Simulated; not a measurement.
# Si3BSr2Pd4, r2SCAN: a self-consistent calculation at fixed positions

Program: an electronic-structure code (development build), plane waves with its own PAW datasets. The cell is a crystal's, with a point defect. It was generated, and needn't be a real material.

## Input

Lengths are in Å, energies in eV and positions fractional. Keys for the starting density, mixing and convergence are left out.

```yaml
crystal:
  lattice:
    - [-2.312625, 2.079618, 5.071959]
    - [4.49345, 0.124522, -0.111862]
    - [2.561669, 6.153107, -4.925853]
  atoms:
    - { symbol: Si, position: [0.058616, 0.408546, 0.325017] }
    - { symbol: B, position: [0.613831, 0.349455, 0.858072] }
    - { symbol: Si, position: [0.335058, 0.620876, 0.168771] }
    - { symbol: Si, position: [0.884051, 0.59027, 0.694403] }
    - { symbol: Sr, position: [0.987169, 0.012197, 0.990159] }
    - { symbol: Sr, position: [0.506551, 0.930224, 0.525237] }
    - { symbol: Pd, position: [0.120994, 0.252422, 0.624368] }
    - { symbol: Pd, position: [0.631293, 0.32492, 0.114267] }
    - { symbol: Pd, position: [0.40458, 0.731565, 0.881238] }
    - { symbol: Pd, position: [0.876533, 0.824257, 0.352937] }
kpoints:
  mp_grid: { grid: [4, 5, 3], shift: [0.0, 0.5, 0.5] }
magnetization:
  spin_polarized: false
scf:
  occupations: { method: fermi_dirac, width: 0.1019 }
  lower_state_search: "off"
hamiltonian:
  pseudopotentials: { kind: paw }
  xc: r2scan
basis:
  ecutwfc: 500
```

## Result

- Free energy: -37129.9398 eV per cell, -3712.9940 eV per atom (its zero depends on the PAW datasets)
- Energy extrapolated to zero smearing: -37129.8536 eV per cell
- Valence electrons: 107
- k-points at the start of the run: 31
- Spin: not polarised

Electrons near each atom are the smooth valence density's integral over a sphere (radii in Å: Si 1.40, B 1.15, Sr 1.40, Pd 1.40). The spheres may overlap, only waves up to 11 Å⁻¹ are summed, and the values aren't ionic charges.

| Atom | Electrons |
|---|---|
| Si 1 | 3.90 |
| B 2 | 2.58 |
| Si 3 | 3.45 |
| Si 4 | 3.29 |
| Sr 5 | 8.18 |
| Sr 6 | 8.11 |
| Pd 7 | 17.37 |
| Pd 8 | 17.49 |
| Pd 9 | 17.37 |
| Pd 10 | 17.35 |

Long-wave Fourier components of the smooth valence density, as its integral over the cell times exp(-iG·r), in electrons:

| h k l | d, Å | Re | Im |
|---|---|---|---|
| 0 0 1 | 7.499 | 3.69 | 0.02 |
| 1 0 0 | 5.255 | 0.41 | 3.75 |
| 1 0 -1 | 4.972 | -44.1 | 7.02 |
| 1 -1 -1 | 4.169 | 10.9 | -2.83 |
| 0 1 0 | 4.009 | 3.97 | 1.90 |
| 0 1 1 | 3.935 | -6.72 | -0.58 |
| 1 0 1 | 3.848 | 2.94 | -0.55 |
| 1 -1 0 | 3.816 | 9.58 | 8.32 |
| 0 0 2 | 3.749 | 6.96 | -0.97 |
| 1 0 -2 | 3.530 | -3.36 | -0.95 |
| 1 -1 -2 | 3.494 | 5.82 | 0.36 |
| 0 1 -1 | 3.238 | -10.2 | 0.87 |
| 0 1 2 | 3.123 | -32.9 | 6.13 |
| 1 -1 1 | 2.944 | -30.3 | -10.4 |

This state isn't known to be the ground state.
